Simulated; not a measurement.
# Cl8Rb2Bi2, a composed functional: a self-consistent calculation at fixed positions

Program: an electronic-structure code (development build), plane waves with its own PAW datasets. The cell is a known structure type with other elements put in, then strained and with its atoms displaced. It was generated, and needn't be a real material.

## Input

Lengths are in Å, energies in eV and positions fractional. Keys for the starting density, mixing and convergence are left out.

```yaml
crystal:
  lattice:
    - [-0.014161, 6.12296, -0.004953]
    - [1.402702, -3.069836, 6.34506]
    - [10.123831, -0.023417, -0.000338]
  atoms:
    - { symbol: Cl, position: [0.318188, 0.014422, 0.143208] }
    - { symbol: Cl, position: [0.743919, 0.923236, 0.349877] }
    - { symbol: Cl, position: [0.638834, 0.922689, 0.853561] }
    - { symbol: Cl, position: [0.272428, 0.04052, 0.626814] }
    - { symbol: Rb, position: [0.689609, 0.480739, 0.769194] }
    - { symbol: Rb, position: [0.283722, 0.502836, 0.251026] }
    - { symbol: Cl, position: [0.159632, 0.404312, 0.918302] }
    - { symbol: Cl, position: [0.292894, 0.632146, 0.554316] }
    - { symbol: Cl, position: [0.839312, 0.619086, 0.069749] }
    - { symbol: Cl, position: [0.749971, 0.404387, 0.426103] }
    - { symbol: Bi, position: [0.964903, 0.993989, 0.979173] }
    - { symbol: Bi, position: [0.546935, 0.979232, 0.51418] }
kpoints:
  mp_grid: { grid: [3, 3, 2], shift: [0.5, 0.0, 0.5] }
magnetization:
  spin_polarized: false
scf:
  occupations: { method: fermi_dirac }
  lower_state_search: "off"
hamiltonian:
  pseudopotentials: { kind: paw }
  xc: { exchange: { slater: 0.54, b88: 0.46 }, correlation: pbe }
basis:
  ecutwfc: 420
```

## Result

- Free energy: -39217.2574 eV per cell, -3268.1048 eV per atom (its zero depends on the PAW datasets)
- Energy extrapolated to zero smearing: -39217.2499 eV per cell
- Valence electrons: 104
- k-points at the start of the run: 9
- Spin: not polarised

Electrons near each atom are the smooth valence density's integral over a sphere (radii in Å: Cl 1.28, Rb 1.40, Bi 1.40). The spheres may overlap, only waves up to 11 Å⁻¹ are summed, and the values aren't ionic charges.

| Atom | Electrons |
|---|---|
| Cl 1 | 6.16 |
| Cl 2 | 6.31 |
| Cl 3 | 6.29 |
| Cl 4 | 6.31 |
| Rb 5 | 7.43 |
| Rb 6 | 7.43 |
| Cl 7 | 6.18 |
| Cl 8 | 6.32 |
| Cl 9 | 6.21 |
| Cl 10 | 6.16 |
| Bi 11 | 12.82 |
| Bi 12 | 13.15 |

Long-wave Fourier components of the smooth valence density, as its integral over the cell times exp(-iG·r), in electrons:

| h k l | d, Å | Re | Im |
|---|---|---|---|
| 0 0 1 | 9.887 | 0.07 | 1.99 |
| 0 1 0 | 6.343 | 14.4 | 6.55 |
| 0 1 1 | 5.951 | 0.80 | 1.61 |
| 1 -1 0 | 5.518 | -1.26 | 6.89 |
| 1 0 0 | 5.511 | -6.24 | 5.13 |
| 1 -1 -1 | 5.031 | 21.9 | -2.99 |
| 1 0 1 | 5.008 | 21.9 | -2.24 |
| 0 0 2 | 4.944 | 18.8 | 3.54 |
| 0 1 -1 | 4.883 | -2.65 | -2.99 |
| 1 0 -1 | 4.640 | 27.4 | 2.06 |
| 1 -1 1 | 4.630 | 26.0 | -2.81 |
| 0 1 2 | 4.382 | 22.3 | -1.10 |
| 1 -1 -2 | 3.874 | 13.4 | -1.11 |
| 1 0 2 | 3.856 | -11.9 | 8.06 |

This state isn't known to be the ground state.
